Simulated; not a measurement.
# Gd2H4, r2SCAN: a self-consistent calculation at fixed positions

Program: an electronic-structure code (development build), plane waves with its own PAW datasets. The cell is strained, with displaced atoms. It was generated, and needn't be a real material.

## Input

Lengths are in Å, energies in eV and positions fractional. Keys for the starting density, mixing and convergence are left out.

```yaml
crystal:
  lattice:
    - [-2.681824, 0.001146, 2.756303]
    - [2.679584, -0.043892, 2.754062]
    - [-0.045038, 5.456204, -0.042746]
  atoms:
    - { symbol: Gd, position: [0.013835, 0.018143, 0.973314] }
    - { symbol: Gd, position: [0.493451, 0.543897, 0.479847] }
    - { symbol: H, position: [0.971605, 0.493234, 0.290417] }
    - { symbol: H, position: [0.529682, 0.030004, 0.756537] }
    - { symbol: H, position: [0.043024, 0.518542, 0.709696] }
    - { symbol: H, position: [0.52048, 0.99194, 0.246651] }
kpoints:
  mp_grid: { grid: [5, 5, 4], shift: [0.5, 0.0, 0.0] }
magnetization:
  spin_polarized: false
scf:
  occupations: { method: gaussian, width: 0.0102 }
  lower_state_search: standard
hamiltonian:
  pseudopotentials: { kind: paw }
  xc: r2scan
basis:
  ecutwfc: 500
```

## Result

- Free energy: -18744.1903 eV per cell, -3124.0317 eV per atom (its zero depends on the PAW datasets)
- Energy extrapolated to zero smearing: -18744.1899 eV per cell
- Valence electrons: 40
- k-points at the start of the run: 51
- Spin: not polarised

Electrons near each atom are the smooth valence density's integral over a sphere (radii in Å: Gd 1.40, H 0.66). The spheres may overlap, only waves up to 11 Å⁻¹ are summed, and the values aren't ionic charges.

| Atom | Electrons |
|---|---|
| Gd 1 | 15.81 |
| Gd 2 | 15.87 |
| H 3 | 0.69 |
| H 4 | 0.69 |
| H 5 | 0.69 |
| H 6 | 0.69 |

Long-wave Fourier components of the smooth valence density, as the integral over the cell of the density times exp(-iG·r), in electrons:

| h k l | d, Å | Re | Im |
|---|---|---|---|
| 0 0 1 | 5.455 | -0.52 | 0.60 |
| 1 0 0 | 3.844 | -0.07 | -1.40 |
| 0 1 0 | 3.840 | 0.38 | 1.95 |
| 0 1 -1 | 3.175 | 21.3 | -7.42 |
| 1 0 1 | 3.144 | 21.6 | 2.71 |
| 1 0 -1 | 3.141 | 20.8 | -3.65 |
| 0 1 1 | 3.107 | 22.2 | -1.07 |
| 1 1 0 | 2.755 | 16.3 | -3.79 |
| 0 0 2 | 2.728 | 15.8 | 5.69 |
| 1 -1 0 | 2.680 | 15.7 | 3.40 |
| 1 1 -1 | 2.475 | 0.87 | -0.18 |
| 1 1 1 | 2.444 | -0.27 | 0.70 |
| 1 -1 1 | 2.422 | 0.89 | -2.06 |
| 1 -1 -1 | 2.390 | 0.44 | -2.80 |

This state isn't known to be the ground state. Spin polarisation was switched off, and a magnetic state may lie much lower.
